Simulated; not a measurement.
# NH3, revPBE: a self-consistent calculation at fixed positions

Program: an electronic-structure code (development build), plane waves with its own PAW datasets. The system is an isolated atom, molecule or cluster in a periodic box.

## Input

Lengths are in Å, energies in eV and positions fractional. Keys for the starting density, mixing and convergence are left out.

```yaml
crystal:
  lattice:
    - [11.376424, 0.0, 0.0]
    - [0.0, 11.854019, 0.0]
    - [0.0, 0.0, 12.190572]
  atoms:
    - { symbol: "N", position: [0.471273742, 0.52959415, 0.508395336] }
    - { symbol: H, position: [0.534825406, 0.539635746, 0.565892128] }
    - { symbol: H, position: [0.465174594, 0.44643284, 0.490334267] }
    - { symbol: H, position: [0.508946689, 0.55356716, 0.434107872] }
kpoints:
  mp_grid: { grid: [1, 1, 1], shift: [0.0, 0.0, 0.0] }
magnetization:
  spin_polarized: false
scf:
  occupations: { method: fermi_dirac }
  lower_state_search: "off"
hamiltonian:
  pseudopotentials: { kind: paw }
  xc: revpbe
basis:
  ecutwfc: 420
```

## Result

- Free energy: -434.1137 eV per cell, -108.5284 eV per atom (its zero depends on the PAW datasets)
- Energy extrapolated to zero smearing: -434.1137 eV per cell
- Valence electrons: 8
- k-points at the start of the run: 1
- Spin: not polarised

Electrons near each atom are the smooth valence density's integral over a sphere (radii in Å: N 1.02, H 0.66). The spheres may overlap, only waves up to 11 Å⁻¹ are summed, and the values aren't ionic charges.

| Atom | Electrons |
|---|---|
| N 1 | 5.42 |
| H 2 | 0.97 |
| H 3 | 0.98 |
| H 4 | 0.93 |

Long-wave Fourier components of the smooth valence density, as its integral over the cell times exp(-iG·r), in electrons:

| h k l | d, Å | Re | Im |
|---|---|---|---|
| 0 0 1 | 12.191 | -7.65 | 0.24 |
| 0 1 0 | 11.854 | -7.56 | 1.21 |
| 1 0 0 | 11.376 | -7.59 | -0.96 |
| 0 1 1 | 8.498 | 7.19 | -1.38 |
| 0 1 -1 | 8.498 | 7.27 | -0.91 |
| 1 0 1 | 8.317 | 7.27 | 0.72 |
| 1 0 -1 | 8.317 | 7.25 | 1.16 |
| 1 1 0 | 8.208 | 7.28 | -0.24 |
| 1 -1 0 | 8.208 | 7.07 | 2.05 |
| 1 1 1 | 6.809 | -6.94 | 0.42 |
| 1 1 -1 | 6.809 | -7.00 | -0.03 |
| 1 -1 1 | 6.809 | -6.81 | -1.76 |
| 1 -1 -1 | 6.809 | -6.71 | -2.18 |
| 0 0 2 | 6.095 | 6.70 | -0.44 |

This state isn't known to be the ground state.
